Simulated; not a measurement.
# ZrRb2Cl6, PBE0: a self-consistent calculation at fixed positions

Program: an electronic-structure code (development build), plane waves with its own PAW datasets. The cell is strained, with displaced atoms. It was generated, and needn't be a real material.

## Input

Lengths are in Å, energies in eV and positions fractional. Keys for the starting density, mixing and convergence are left out.

```yaml
crystal:
  lattice:
    - [-0.029592, 5.08309, 5.039347]
    - [5.049712, -0.019463, 5.029218]
    - [5.01043, 5.033678, 0.019819]
  atoms:
    - { symbol: Zr, position: [0.98034, 0.99741, 0.988693] }
    - { symbol: Rb, position: [0.266119, 0.218124, 0.248323] }
    - { symbol: Rb, position: [0.757684, 0.753786, 0.738968] }
    - { symbol: Cl, position: [0.742191, 0.239894, 0.248158] }
    - { symbol: Cl, position: [0.251889, 0.7765, 0.215538] }
    - { symbol: Cl, position: [0.23318, 0.777788, 0.749143] }
    - { symbol: Cl, position: [0.773461, 0.239064, 0.742505] }
    - { symbol: Cl, position: [0.193447, 0.271763, 0.768839] }
    - { symbol: Cl, position: [0.766036, 0.717603, 0.260291] }
kpoints:
  mp_grid: { grid: [2, 2, 2], shift: [0, 0, 0] }
magnetization:
  spin_polarized: false
scf:
  occupations: { method: fermi_dirac }
hamiltonian:
  pseudopotentials: { kind: paw }
  xc: pbe0
basis:
  ecutwfc: 420
```

## Result

The hybrid ran on the mesh above. Its free energy and density were then corrected to a 3×3×3 mesh, by adding the change that a PBE run showed between the two meshes.

- Free energy: -17225.4144 eV per cell, -1913.9349 eV per atom (its zero depends on the PAW datasets)
- Valence electrons: 72
- k-points at the start of the run: 8
- Spin: not polarised

Electrons near each atom are the smooth valence density's integral over a sphere (radii in Å: Zr 1.40, Rb 1.40, Cl 1.28). The spheres may overlap, only waves up to 11 Å⁻¹ are summed, and the values aren't ionic charges.

| Atom | Electrons |
|---|---|
| Zr 1 | 10.05 |
| Rb 2 | 7.44 |
| Rb 3 | 7.44 |
| Cl 4 | 6.26 |
| Cl 5 | 6.26 |
| Cl 6 | 6.32 |
| Cl 7 | 6.33 |
| Cl 8 | 6.28 |
| Cl 9 | 6.26 |

Long-wave Fourier components of the smooth valence density, as the integral over the cell of the density times exp(-iG·r), in electrons:

| h k l | d, Å | Re | Im |
|---|---|---|---|
| 1 0 0 | 5.860 | 12.8 | 1.43 |
| 0 1 0 | 5.845 | 11.7 | 0.06 |
| 1 1 1 | 5.815 | 10.3 | 1.79 |
| 0 0 1 | 5.785 | 10.3 | 0.64 |
| 1 0 1 | 5.068 | 6.69 | 2.95 |
| 0 1 1 | 5.045 | 6.86 | -0.08 |
| 1 1 0 | 5.024 | 6.84 | -1.92 |
| 1 -1 0 | 3.600 | 7.64 | -1.02 |
| 2 1 1 | 3.579 | 8.32 | 2.02 |
| 1 2 1 | 3.563 | 8.04 | 1.89 |
| 0 1 -1 | 3.557 | 8.42 | -0.01 |
| 1 0 -1 | 3.556 | 8.44 | -5.07 |
| 1 1 2 | 3.551 | 8.04 | 1.18 |
| 2 0 1 | 3.068 | 8.05 | 2.44 |

This state isn't known to be the ground state.
